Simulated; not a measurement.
# Mg2I4, a composed functional: a self-consistent calculation at fixed positions

Program: an electronic-structure code (development build), plane waves with its own PAW datasets. The cell is a slab in vacuum. It was generated, and needn't be a real material.

## Input

Lengths are in Å, energies in eV and positions fractional. Keys for the starting density, mixing and convergence are left out.

```yaml
crystal:
  lattice:
    - [8.419923, 0.0, 0.0]
    - [-1.014721, -4.127719, 0.0]
    - [0.0, 0.0, 14.429624]
  atoms:
    - { symbol: Mg, position: [0.097292, 0.871803, 0.114188] }
    - { symbol: Mg, position: [0.324867, 0.382087, 0.313873] }
    - { symbol: I, position: [0.830718, 0.150234, 0.07687] }
    - { symbol: I, position: [0.054995, 0.73198, 0.290251] }
    - { symbol: I, position: [0.393997, 0.501229, 0.127701] }
    - { symbol: I, position: [0.612866, 0.994088, 0.351454] }
kpoints:
  mp_grid: { grid: [3, 4, 1], shift: [0.5, 0.0, 0.0] }
magnetization:
  spin_polarized: false
scf:
  occupations: { method: fermi_dirac }
  lower_state_search: "off"
hamiltonian:
  pseudopotentials: { kind: paw }
  xc:
    exchange: { pbe: { weight: 1.0, kappa: 0.659, mu: 0.2556 } }
    correlation: pbesol
basis:
  ecutwfc: 420
```

## Result

- Free energy: -34065.0736 eV per cell, -5677.5123 eV per atom (its zero depends on the PAW datasets)
- Energy extrapolated to zero smearing: -34065.0736 eV per cell
- Valence electrons: 88
- k-points at the start of the run: 7
- Spin: not polarised

Electrons near each atom are the smooth valence density's integral over a sphere (radii in Å: Mg 1.40, I 1.40). The spheres may overlap, only waves up to 11 Å⁻¹ are summed, and the values aren't ionic charges.

| Atom | Electrons |
|---|---|
| Mg 1 | 8.74 |
| Mg 2 | 8.64 |
| I 3 | 15.07 |
| I 4 | 15.14 |
| I 5 | 15.10 |
| I 6 | 15.05 |

Long-wave Fourier components of the smooth valence density, as its integral over the cell times exp(-iG·r), in electrons:

| h k l | d, Å | Re | Im |
|---|---|---|---|
| 0 0 1 | 14.430 | 15.7 | -64.3 |
| 1 0 0 | 8.177 | 1.39 | -4.24 |
| 0 0 2 | 7.215 | -14.8 | -8.36 |
| 1 0 1 | 7.114 | 0.48 | -0.56 |
| 1 0 -1 | 7.114 | 17.1 | 0.29 |
| 1 0 2 | 5.410 | -5.18 | 5.51 |
| 1 0 -2 | 5.410 | 3.98 | 21.9 |
| 0 0 3 | 4.810 | 16.7 | -21.1 |
| 1 0 3 | 4.146 | 10.8 | 13.6 |
| 1 0 -3 | 4.146 | -10.2 | 2.27 |
| 0 1 0 | 4.128 | 5.73 | 3.22 |
| 1 -1 0 | 4.099 | -1.82 | 11.7 |
| 2 0 0 | 4.088 | 6.10 | 1.49 |
| 0 1 1 | 3.969 | 3.60 | -7.45 |

This state isn't known to be the ground state.
